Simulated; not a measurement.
# Tl4Pb2Hf2S8, PBE: a self-consistent calculation at fixed positions

Program: an electronic-structure code (development build), plane waves with its own PAW datasets. The cell is a slab in vacuum. It was generated, and needn't be a real material.

## Input

Lengths are in Å, energies in eV and positions fractional. Keys for the starting density, mixing and convergence are left out.

```yaml
crystal:
  lattice:
    - [6.525707, 0.0, 0.0]
    - [2.427923, -8.208612, 0.0]
    - [0.0, 0.0, 15.1307]
  atoms:
    - { symbol: Tl, position: [0.832495, 0.34625, 0.156148] }
    - { symbol: Tl, position: [0.886828, 0.121965, 0.400868] }
    - { symbol: Tl, position: [0.242023, 0.452212, 0.031642] }
    - { symbol: Tl, position: [0.36833, 0.22322, 0.261373] }
    - { symbol: Pb, position: [0.797959, 0.850266, 0.14705] }
    - { symbol: Pb, position: [0.254222, 0.980255, 0.025447] }
    - { symbol: Hf, position: [0.856528, 0.63706, 0.392853] }
    - { symbol: Hf, position: [0.355458, 0.729486, 0.261116] }
    - { symbol: S, position: [0.162226, 0.798969, 0.408576] }
    - { symbol: S, position: [0.619906, 0.481249, 0.317793] }
    - { symbol: S, position: [0.103903, 0.602655, 0.2406] }
    - { symbol: S, position: [0.608664, 0.875053, 0.32328] }
    - { symbol: S, position: [0.577307, 0.148578, 0.073878] }
    - { symbol: S, position: [0.147138, 0.375311, 0.443846] }
    - { symbol: S, position: [0.513464, 0.66095, 0.101942] }
    - { symbol: S, position: [0.102868, 0.992386, 0.215895] }
kpoints:
  mp_grid: { grid: [3, 3, 1], shift: [0.0, 0.0, 0.0] }
magnetization:
  spin_polarized: false
scf:
  occupations: { method: fermi_dirac }
  lower_state_search: "off"
hamiltonian:
  pseudopotentials: { kind: paw }
  xc: pbe
basis:
  ecutwfc: 420
```

## Result

- Free energy: -108257.3471 eV per cell, -6766.0842 eV per atom (its zero depends on the PAW datasets)
- Energy extrapolated to zero smearing: -108257.3191 eV per cell
- Valence electrons: 180
- k-points at the start of the run: 5
- Spin: not polarised

Electrons near each atom are the smooth valence density's integral over a sphere (radii in Å: Tl 1.40, Pb 1.40, Hf 1.40, S 1.32). The spheres may overlap, only waves up to 11 Å⁻¹ are summed, and the values aren't ionic charges.

| Atom | Electrons |
|---|---|
| Tl 1 | 11.18 |
| Tl 2 | 11.15 |
| Tl 3 | 11.14 |
| Tl 4 | 11.17 |
| Pb 5 | 11.91 |
| Pb 6 | 11.79 |
| Hf 7 | 23.75 |
| Hf 8 | 24.25 |
| S 9 | 5.29 |
| S 10 | 5.38 |
| S 11 | 5.51 |
| S 12 | 5.43 |
| S 13 | 5.18 |
| S 14 | 5.14 |
| S 15 | 5.27 |
| S 16 | 5.32 |

Long-wave Fourier components of the smooth valence density, as its integral over the cell times exp(-iG·r), in electrons:

| h k l | d, Å | Re | Im |
|---|---|---|---|
| 0 0 1 | 15.131 | 3.97 | -120 |
| 0 1 0 | 8.209 | -8.91 | 29.5 |
| 0 0 2 | 7.565 | -17.5 | 12.6 |
| 0 1 1 | 7.215 | 38.8 | -4.49 |
| 0 1 -1 | 7.215 | -15.3 | -18.6 |
| 1 0 0 | 6.258 | 6.77 | -8.26 |
| 1 1 0 | 5.839 | -2.86 | -8.03 |
| 1 0 1 | 5.783 | -20.1 | -19.3 |
| 1 0 -1 | 5.783 | -18.9 | -23.1 |
| 0 1 2 | 5.563 | -12.8 | -29.0 |
| 0 1 -2 | 5.563 | 16.0 | -7.08 |
| 1 1 1 | 5.447 | -0.54 | -3.63 |
| 1 1 -1 | 5.447 | 15.0 | 4.89 |
| 0 0 3 | 5.044 | 20.3 | -21.6 |

This state isn't known to be the ground state.
